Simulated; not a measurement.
# Ni3S2Zr2, PBE: a self-consistent calculation at fixed positions

Program: an electronic-structure code (development build), plane waves with its own PAW datasets. The cell is a known structure type with other elements put in, then strained and with its atoms displaced. It was generated, and needn't be a real material.

## Input

Lengths are in Å, energies in eV and positions fractional. Keys for the starting density, mixing and convergence are left out.

```yaml
crystal:
  lattice:
    - [2.611427, 4.297577, -0.033231]
    - [-2.63528, 4.311348, 0.00031]
    - [-0.020486, -2.885756, 4.290725]
  atoms:
    - { symbol: Ni, position: [0.002637, 0.007104, 0.503202] }
    - { symbol: Ni, position: [0.519124, 0.999528, 0.506086] }
    - { symbol: Ni, position: [1.8e-05, 0.504765, 0.499272] }
    - { symbol: S, position: [0.276503, 0.273359, 0.836623] }
    - { symbol: S, position: [0.726086, 0.70784, 0.156056] }
    - { symbol: Zr, position: [0.496386, 0.49498, 0.490099] }
    - { symbol: Zr, position: [0.000701, 0.990368, 0.999863] }
kpoints:
  mp_grid: { grid: [4, 4, 4], shift: [0.5, 0.5, 0.0] }
magnetization:
  spin_polarized: false
scf:
  occupations: { method: fermi_dirac }
  lower_state_search: "off"
hamiltonian:
  pseudopotentials: { kind: paw }
  xc: pbe
basis:
  ecutwfc: 420
```

## Result

- Free energy: -27693.7008 eV per cell, -3956.2430 eV per atom (its zero depends on the PAW datasets)
- Energy extrapolated to zero smearing: -27693.6270 eV per cell
- Valence electrons: 90
- k-points at the start of the run: 32
- Spin: not polarised

Electrons near each atom are the smooth valence density's integral over a sphere (radii in Å: Ni 1.38, S 1.32, Zr 1.40). The spheres may overlap, only waves up to 11 Å⁻¹ are summed, and the values aren't ionic charges.

| Atom | Electrons |
|---|---|
| Ni 1 | 18.83 |
| Ni 2 | 18.63 |
| Ni 3 | 18.73 |
| S 4 | 5.98 |
| S 5 | 5.93 |
| Zr 6 | 10.26 |
| Zr 7 | 10.18 |

Long-wave Fourier components of the smooth valence density, as its integral over the cell times exp(-iG·r), in electrons:

| h k l | d, Å | Re | Im |
|---|---|---|---|
| 0 0 1 | 4.279 | -42.4 | 0.44 |
| 0 1 0 | 4.248 | 13.9 | -0.05 |
| 1 0 0 | 4.201 | 14.4 | 1.39 |
| 1 1 -1 | 4.090 | 13.8 | -0.66 |
| 1 0 -1 | 3.694 | -6.58 | -1.34 |
| 0 1 -1 | 3.667 | -6.66 | -0.78 |
| 1 1 0 | 3.562 | -6.58 | 1.73 |
| 1 -1 0 | 2.623 | 1.28 | 0.90 |
| 0 1 1 | 2.620 | -0.07 | 1.97 |
| 1 0 1 | 2.588 | -0.27 | -1.13 |
| 1 1 -2 | 2.583 | -0.21 | 0.67 |
| 1 2 -1 | 2.523 | 0.54 | 1.92 |
| 2 1 -1 | 2.512 | 0.76 | 3.14 |
| 1 -1 -1 | 2.250 | 13.0 | -1.36 |

This state isn't known to be the ground state.
